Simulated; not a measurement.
# F6Re2, r2SCAN with spin-orbit coupling: a self-consistent calculation at fixed positions

Program: an electronic-structure code (development build), plane waves with its own PAW datasets. The cell is a known structure type with other elements put in, at an estimated volume. It was generated, and needn't be a real material.

## Input

Lengths are in Å, energies in eV and positions fractional. Keys for the starting density, mixing and convergence are left out.

```yaml
crystal:
  lattice:
    - [2.352309, -4.545836, 0.0]
    - [2.352309, -1.664298, -4.230219]
    - [5.56856, 0.0, 0.0]
  atoms:
    - { symbol: F, position: [0.38, 0.75, 0.75] }
    - { symbol: F, position: [0.12, 0.38, 0.75] }
    - { symbol: F, position: [0.75, 0.12, 0.75] }
    - { symbol: F, position: [0.62, 0.25, 0.25] }
    - { symbol: F, position: [0.88, 0.62, 0.25] }
    - { symbol: F, position: [0.25, 0.88, 0.25] }
    - { symbol: Re, position: [0.0, 0.0, 0.0], spin: 2, spin_axis: [1.0, 0.0, 0.0] }
    - { symbol: Re, position: [0.5, 0.5, 0.5], spin: -2, spin_axis: [1.0, 0.0, 0.0] }
kpoints:
  mp_grid: { grid: [4, 4, 4], shift: [0.0, 0.0, 0.5] }
magnetization:
  noncollinear: true
  spin_orbit: true
scf:
  occupations: { method: fermi_dirac }
hamiltonian:
  pseudopotentials: { kind: paw_fr }
  xc: r2scan
basis:
  ecutwfc: 500
```

## Result

- Free energy: -26567.3534 eV per cell, -3320.9192 eV per atom (its zero depends on the PAW datasets)
- Energy extrapolated to zero smearing: -26567.3261 eV per cell
- Valence electrons: 72
- k-points at the start of the run: 20
- Spin: spinor wavefunctions
- Total spin moment of the cell: about (0.0, 0.0, 0.0) μB

Electrons near each atom are the smooth valence density's integral over a sphere (radii in Å: F 0.96, Re 1.40). The spheres may overlap, only waves up to 11 Å⁻¹ are summed, and the values aren't ionic charges. The spin moments are the program's own, under a smooth weight round each atom that overlaps its neighbours', so an atom can show some of a neighbour's spin and they needn't add up to the total.

| Atom | Electrons | Spin moment (x, y, z), μB |
|---|---|---|
| F 1 | 6.81 | 0.03, 0.01, 0.00 |
| F 2 | 6.81 | 0.00, 0.00, 0.00 |
| F 3 | 6.81 | -0.03, 0.00, -0.01 |
| F 4 | 6.81 | 0.03, 0.01, 0.00 |
| F 5 | 6.81 | 0.00, 0.00, 0.00 |
| F 6 | 6.81 | -0.03, 0.00, -0.01 |
| Re 7 | 13.92 | 1.19, -0.01, -0.01 |
| Re 8 | 13.92 | -1.19, 0.01, 0.00 |

Long-wave Fourier components of the smooth valence density, as its integral over the cell times exp(-iG·r), in electrons:

| h k l | d, Å | Re | Im |
|---|---|---|---|
| 1 0 0 | 4.230 | 0.04 | 0.00 |
| 0 1 0 | 4.230 | -0.04 | 0.00 |
| 1 1 0 | 3.757 | 24.1 | 0.00 |
| 0 1 1 | 3.757 | 24.0 | 0.00 |
| 1 0 1 | 3.757 | 24.0 | 0.00 |
| 0 1 -1 | 2.766 | 11.2 | 0.00 |
| 1 0 -1 | 2.766 | 11.2 | 0.00 |
| 1 1 2 | 2.766 | 11.2 | 0.00 |
| 1 -1 0 | 2.559 | -0.54 | 0.00 |
| 2 1 1 | 2.559 | -0.53 | 0.00 |
| 1 2 1 | 2.559 | -0.53 | 0.00 |
| 0 1 2 | 2.386 | 0.16 | 0.00 |
| 1 0 2 | 2.386 | -0.16 | 0.00 |
| 0 0 2 | 2.360 | -15.5 | 0.00 |

A later search on this cell and these settings reached a state 1.1 meV per atom lower, so the state above isn't the ground state.
